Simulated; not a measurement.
# Ag2Ga2Ca, BLYP: a self-consistent calculation at fixed positions

Program: an electronic-structure code (development build), plane waves with its own PAW datasets. The cell is a known structure type with other elements put in, at an estimated volume, with no exact symmetry. It was generated, and needn't be a real material.

## Input

Lengths are in Å, energies in eV and positions fractional. Keys for the starting density, mixing and convergence are left out.

```yaml
crystal:
  lattice:
    - [0.05354431, 4.49342662, -0.01301358]
    - [4.37575801, 0.05354431, 0.10495622]
    - [2.08218329, 2.2899113, -5.3937104]
  atoms:
    - { symbol: Ag, position: [0.736457, 0.23043, 0.517757] }
    - { symbol: Ag, position: [0.281932, 0.783507, 0.48738] }
    - { symbol: Ga, position: [0.370575, 0.358984, 0.199638] }
    - { symbol: Ga, position: [0.618882, 0.601499, 0.78247] }
    - { symbol: Ca, position: [0.996133, 0.991698, 0.002615] }
kpoints:
  mp_grid: { grid: [4, 4, 4], shift: [0.5, 0.5, 0.5] }
magnetization:
  spin_polarized: false
scf:
  occupations: { method: methfessel_paxton, width: 0.0115 }
  lower_state_search: "off"
hamiltonian:
  pseudopotentials: { kind: paw }
  xc: blyp
basis:
  ecutwfc: 420
```

## Result

- Free energy: -24621.0407 eV per cell, -4924.2081 eV per atom (its zero depends on the PAW datasets)
- Energy extrapolated to zero smearing: -24621.0406 eV per cell
- Valence electrons: 74
- k-points at the start of the run: 32
- Spin: not polarised

Electrons near each atom are the smooth valence density's integral over a sphere (radii in Å: Ag 1.40, Ga 1.40, Ca 1.40). The spheres may overlap, only waves up to 11 Å⁻¹ are summed, and the values aren't ionic charges.

| Atom | Electrons |
|---|---|
| Ag 1 | 18.11 |
| Ag 2 | 18.11 |
| Ga 3 | 12.15 |
| Ga 4 | 12.17 |
| Ca 5 | 8.39 |

Long-wave Fourier components of the smooth valence density, as its integral over the cell times exp(-iG·r), in electrons:

| h k l | d, Å | Re | Im |
|---|---|---|---|
| 0 0 1 | 5.435 | -19.2 | 0.73 |
| 1 0 1 | 4.162 | -9.74 | -1.68 |
| 1 0 0 | 4.142 | -12.4 | -0.08 |
| 0 1 0 | 4.125 | -3.16 | -1.75 |
| 0 1 1 | 3.989 | -12.8 | -2.82 |
| 1 1 1 | 3.172 | -1.85 | 7.25 |
| 1 -1 0 | 3.095 | -1.76 | -1.48 |
| 0 1 -1 | 2.858 | 7.46 | 1.14 |
| 1 0 2 | 2.830 | 11.1 | 0.53 |
| 1 0 -1 | 2.811 | 19.6 | -0.21 |
| 1 1 0 | 2.776 | 28.2 | -1.84 |
| 1 -1 1 | 2.736 | 33.2 | -1.08 |
| 0 1 2 | 2.725 | 9.23 | 1.28 |
| 0 0 2 | 2.717 | 13.3 | -2.58 |

This state isn't known to be the ground state.
